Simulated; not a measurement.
# S4HgIn2, PBE: a self-consistent calculation at fixed positions

Program: an electronic-structure code (development build), plane waves with its own PAW datasets. The cell is a known structure type with other elements put in, at an estimated volume. It was generated, and needn't be a real material.

## Input

Lengths are in Å, energies in eV and positions fractional. Keys for the starting density, mixing and convergence are left out.

```yaml
crystal:
  lattice:
    - [0.0, 5.54261, 0.0]
    - [5.54261, 0.0, 0.0]
    - [2.771305, 2.771305, -5.673386]
  atoms:
    - { symbol: S, position: [0.367, 0.407, 0.726] }
    - { symbol: S, position: [0.593, 0.093, 0.274] }
    - { symbol: S, position: [0.907, 0.867, 0.726] }
    - { symbol: S, position: [0.133, 0.633, 0.274] }
    - { symbol: Hg, position: [0.0, 0.0, 0.0] }
    - { symbol: In, position: [0.75, 0.25, 0.5] }
    - { symbol: In, position: [0.5, 0.5, 0.0] }
kpoints:
  mp_grid: { grid: [4, 4, 3], shift: [0.0, 0.0, 0.5] }
magnetization:
  spin_polarized: false
scf:
  occupations: { method: fermi_dirac }
  lower_state_search: "off"
hamiltonian:
  pseudopotentials: { kind: paw }
  xc: pbe
basis:
  ecutwfc: 420
```

## Result

- Free energy: -28620.3766 eV per cell, -4088.6252 eV per atom (its zero depends on the PAW datasets)
- Energy extrapolated to zero smearing: -28620.3765 eV per cell
- Valence electrons: 70
- k-points at the start of the run: 26
- Spin: not polarised

Electrons near each atom are the smooth valence density's integral over a sphere (radii in Å: S 1.32, Hg 1.40, In 1.40). The spheres may overlap, only waves up to 11 Å⁻¹ are summed, and the values aren't ionic charges.

| Atom | Electrons |
|---|---|
| S 1 | 5.33 |
| S 2 | 5.33 |
| S 3 | 5.33 |
| S 4 | 5.33 |
| Hg 5 | 18.68 |
| In 6 | 11.55 |
| In 7 | 11.49 |

Long-wave Fourier components of the smooth valence density, as the integral over the cell of the density times exp(-iG·r), in electrons:

| h k l | d, Å | Re | Im |
|---|---|---|---|
| 0 0 1 | 5.673 | 14.3 | 0.00 |
| 0 1 0 | 4.980 | 6.30 | -8.48 |
| 0 1 1 | 4.980 | 6.30 | 8.48 |
| 1 0 0 | 4.980 | 6.30 | 8.48 |
| 1 0 1 | 4.980 | 6.30 | -8.48 |
| 1 1 1 | 3.919 | 14.6 | 0.00 |
| 1 -1 0 | 3.919 | 14.6 | 0.00 |
| 1 1 0 | 3.225 | 29.2 | 11.6 |
| 1 1 2 | 3.225 | 29.2 | -11.6 |
| 1 -1 1 | 3.225 | 29.2 | 11.6 |
| 1 -1 -1 | 3.225 | 29.2 | -11.6 |
| 0 1 2 | 3.124 | 5.16 | -8.39 |
| 0 1 -1 | 3.124 | 5.16 | 8.39 |
| 1 0 2 | 3.124 | 5.16 | 8.39 |

This state isn't known to be the ground state.
